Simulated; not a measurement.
# Ba2DyTaO6, r2SCAN: a self-consistent calculation at fixed positions

Program: an electronic-structure code (development build), plane waves with its own PAW datasets. The cell is a slab in vacuum. It was generated, and needn't be a real material.

## Input

Lengths are in Å, energies in eV and positions fractional. Keys for the starting density, mixing and convergence are left out.

```yaml
crystal:
  lattice:
    - [5.883823, 0.0, 0.0]
    - [-2.807517, -4.982557, 0.0]
    - [0.0, 0.0, 20.95654065]
  atoms:
    - { symbol: Ba, position: [0.46183, 0.542922, 0.58335501] }
    - { symbol: Ba, position: [0.117631, 0.860287, 0.46897735] }
    - { symbol: Dy, position: [0.793402, 0.203101, 0.52982996] }
    - { symbol: Ta, position: [0.471947, 0.538304, 0.40560129] }
    - { symbol: O, position: [0.045797, 0.597504, 0.59439871] }
    - { symbol: O, position: [0.501548, 0.811054, 0.46084436] }
    - { symbol: O, position: [0.432279, 0.068634, 0.5931592] }
    - { symbol: O, position: [0.969932, 0.006427, 0.58952479] }
    - { symbol: O, position: [0.170835, 0.367441, 0.46951299] }
    - { symbol: O, position: [0.590978, 0.392242, 0.47409727] }
kpoints:
  mp_grid: { grid: [4, 4, 1], shift: [0.0, 0.0, 0.0] }
magnetization:
  spin_polarized: false
scf:
  occupations: { method: fermi_dirac }
hamiltonian:
  pseudopotentials: { kind: paw }
  xc: r2scan
efield:
  axis: 3
  dipole_correction: true
  amplitude: -0.128
basis:
  ecutwfc: 500
```

## Result

- Free energy: -35899.4304 eV per cell, -3589.9430 eV per atom (its zero depends on the PAW datasets)
- Energy extrapolated to zero smearing: -35899.2418 eV per cell
- Valence electrons: 89
- k-points at the start of the run: 10
- Spin: not polarised

Electrons near each atom are the smooth valence density's integral over a sphere (radii in Å: Ba 1.40, Dy 1.40, Ta 1.40, O 0.95). The spheres may overlap, only waves up to 11 Å⁻¹ are summed, and the values aren't ionic charges.

| Atom | Electrons |
|---|---|
| Ba 1 | 7.37 |
| Ba 2 | 7.41 |
| Dy 3 | 17.91 |
| Ta 4 | 11.37 |
| O 5 | 5.41 |
| O 6 | 5.75 |
| O 7 | 5.44 |
| O 8 | 5.45 |
| O 9 | 5.68 |
| O 10 | 5.72 |

Long-wave Fourier components of the smooth valence density, as its integral over the cell times exp(-iG·r), in electrons:

| h k l | d, Å | Re | Im |
|---|---|---|---|
| 0 0 1 | 20.956 | -80.4 | 5.95 |
| 0 0 2 | 10.478 | 58.2 | -9.79 |
| 0 0 3 | 6.986 | -30.6 | 9.89 |
| 0 0 4 | 5.239 | 6.63 | -5.94 |
| 1 0 0 | 5.126 | -8.14 | 3.49 |
| 1 -1 0 | 5.006 | -1.63 | 9.77 |
| 0 1 0 | 4.983 | -6.46 | -8.56 |
| 1 0 1 | 4.979 | 3.84 | 2.41 |
| 1 0 -1 | 4.979 | 9.31 | -11.1 |
| 1 -1 1 | 4.869 | 4.89 | -16.1 |
| 1 -1 -1 | 4.869 | 1.09 | -2.37 |
| 0 1 1 | 4.847 | 8.72 | 15.5 |
| 0 1 -1 | 4.847 | 1.32 | 2.71 |
| 1 0 2 | 4.605 | 2.91 | -4.82 |

This state isn't known to be the ground state.
